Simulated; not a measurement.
# Sr7F16, r2SCAN: a self-consistent calculation at fixed positions

Program: an electronic-structure code (development build), plane waves with its own PAW datasets. The cell is a crystal's, with a point defect. It was generated, and needn't be a real material.

## Input

Lengths are in Å, energies in eV and positions fractional. Keys for the starting density, mixing and convergence are left out.

```yaml
crystal:
  lattice:
    - [0.0, 5.84001044, 5.84001044]
    - [5.84001044, 0.0, 5.84001044]
    - [5.84001044, 5.84001044, 0.0]
  atoms:
    - { symbol: Sr, position: [0.0, 0.0, 0.5] }
    - { symbol: Sr, position: [0.0, 0.5, 0.0] }
    - { symbol: Sr, position: [0.0, 0.5, 0.5] }
    - { symbol: Sr, position: [0.5, 0.0, 0.0] }
    - { symbol: Sr, position: [0.5, 0.0, 0.5] }
    - { symbol: Sr, position: [0.5, 0.5, 0.0] }
    - { symbol: Sr, position: [0.5, 0.5, 0.5] }
    - { symbol: F, position: [0.131540928, 0.131540928, 0.131540928], spin: 0.25 }
    - { symbol: F, position: [0.131540928, 0.131540928, 0.605377216], spin: 0.25 }
    - { symbol: F, position: [0.131540928, 0.605377216, 0.131540928], spin: 0.25 }
    - { symbol: F, position: [0.125, 0.625, 0.625] }
    - { symbol: F, position: [0.605377216, 0.131540928, 0.131540928], spin: 0.25 }
    - { symbol: F, position: [0.625, 0.125, 0.625] }
    - { symbol: F, position: [0.625, 0.625, 0.125] }
    - { symbol: F, position: [0.625, 0.625, 0.625] }
    - { symbol: F, position: [0.375, 0.375, 0.375] }
    - { symbol: F, position: [0.375, 0.375, 0.875] }
    - { symbol: F, position: [0.375, 0.875, 0.375] }
    - { symbol: F, position: [0.394622784, 0.868459072, 0.868459072], spin: 0.25 }
    - { symbol: F, position: [0.875, 0.375, 0.375] }
    - { symbol: F, position: [0.868459072, 0.394622784, 0.868459072], spin: 0.25 }
    - { symbol: F, position: [0.868459072, 0.868459072, 0.394622784], spin: 0.25 }
    - { symbol: F, position: [0.868459072, 0.868459072, 0.868459072], spin: 0.25 }
kpoints:
  mp_grid: { grid: [3, 3, 3], shift: [0.0, 0.0, 0.0] }
magnetization:
  spin_polarized: true
scf:
  occupations: { method: fermi_dirac }
hamiltonian:
  pseudopotentials: { kind: paw }
  xc: r2scan
basis:
  ecutwfc: 500
```

## Result

- Free energy: -37882.3291 eV per cell, -1647.0578 eV per atom (its zero depends on the PAW datasets)
- Energy extrapolated to zero smearing: -37882.1077 eV per cell
- Valence electrons: 182
- k-points at the start of the run: 4
- Spin: collinear
- Total spin moment of the cell: about 1.9 μB

Electrons near each atom are the smooth valence density's integral over a sphere (radii in Å: Sr 1.40, F 0.96). The spheres may overlap, only waves up to 11 Å⁻¹ are summed, and the values aren't ionic charges. The spin moments are the program's own, from other spheres that don't overlap.

| Atom | Electrons | Spin moment, μB |
|---|---|---|
| Sr 1 | 8.04 | 0.00 |
| Sr 2 | 8.04 | 0.00 |
| Sr 3 | 8.04 | 0.00 |
| Sr 4 | 8.04 | 0.00 |
| Sr 5 | 8.04 | 0.00 |
| Sr 6 | 8.04 | 0.00 |
| Sr 7 | 8.02 | 0.00 |
| F 8 | 6.66 | 0.20 |
| F 9 | 6.66 | 0.20 |
| F 10 | 6.66 | 0.20 |
| F 11 | 6.73 | 0.04 |
| F 12 | 6.66 | 0.20 |
| F 13 | 6.73 | 0.04 |
| F 14 | 6.73 | 0.04 |
| F 15 | 6.73 | 0.04 |
| F 16 | 6.73 | 0.04 |
| F 17 | 6.73 | 0.04 |
| F 18 | 6.73 | 0.04 |
| F 19 | 6.66 | 0.20 |
| F 20 | 6.73 | 0.04 |
| F 21 | 6.66 | 0.20 |
| F 22 | 6.66 | 0.20 |
| F 23 | 6.66 | 0.20 |

Long-wave Fourier components of the smooth valence density, as its integral over the cell times exp(-iG·r), in electrons:

| h k l | d, Å | Re | Im |
|---|---|---|---|
| 0 1 0 | 6.744 | -10.4 | 0.00 |
| 1 0 0 | 6.744 | -10.4 | 0.00 |
| 1 1 1 | 6.744 | -10.4 | 0.00 |
| 0 0 1 | 6.744 | -10.4 | 0.00 |
| 0 1 1 | 5.840 | -12.0 | 0.00 |
| 1 0 1 | 5.840 | -12.0 | 0.00 |
| 1 1 0 | 5.840 | -12.0 | 0.00 |
| 1 1 2 | 4.130 | -5.89 | 0.00 |
| 1 2 1 | 4.130 | -5.89 | 0.00 |
| 1 -1 0 | 4.130 | -5.89 | 0.00 |
| 2 1 1 | 4.130 | -5.89 | 0.00 |
| 0 1 -1 | 4.130 | -5.89 | 0.00 |
| 1 0 -1 | 4.130 | -5.89 | 0.00 |
| 0 1 2 | 3.522 | -5.76 | 0.00 |

This state isn't known to be the ground state.
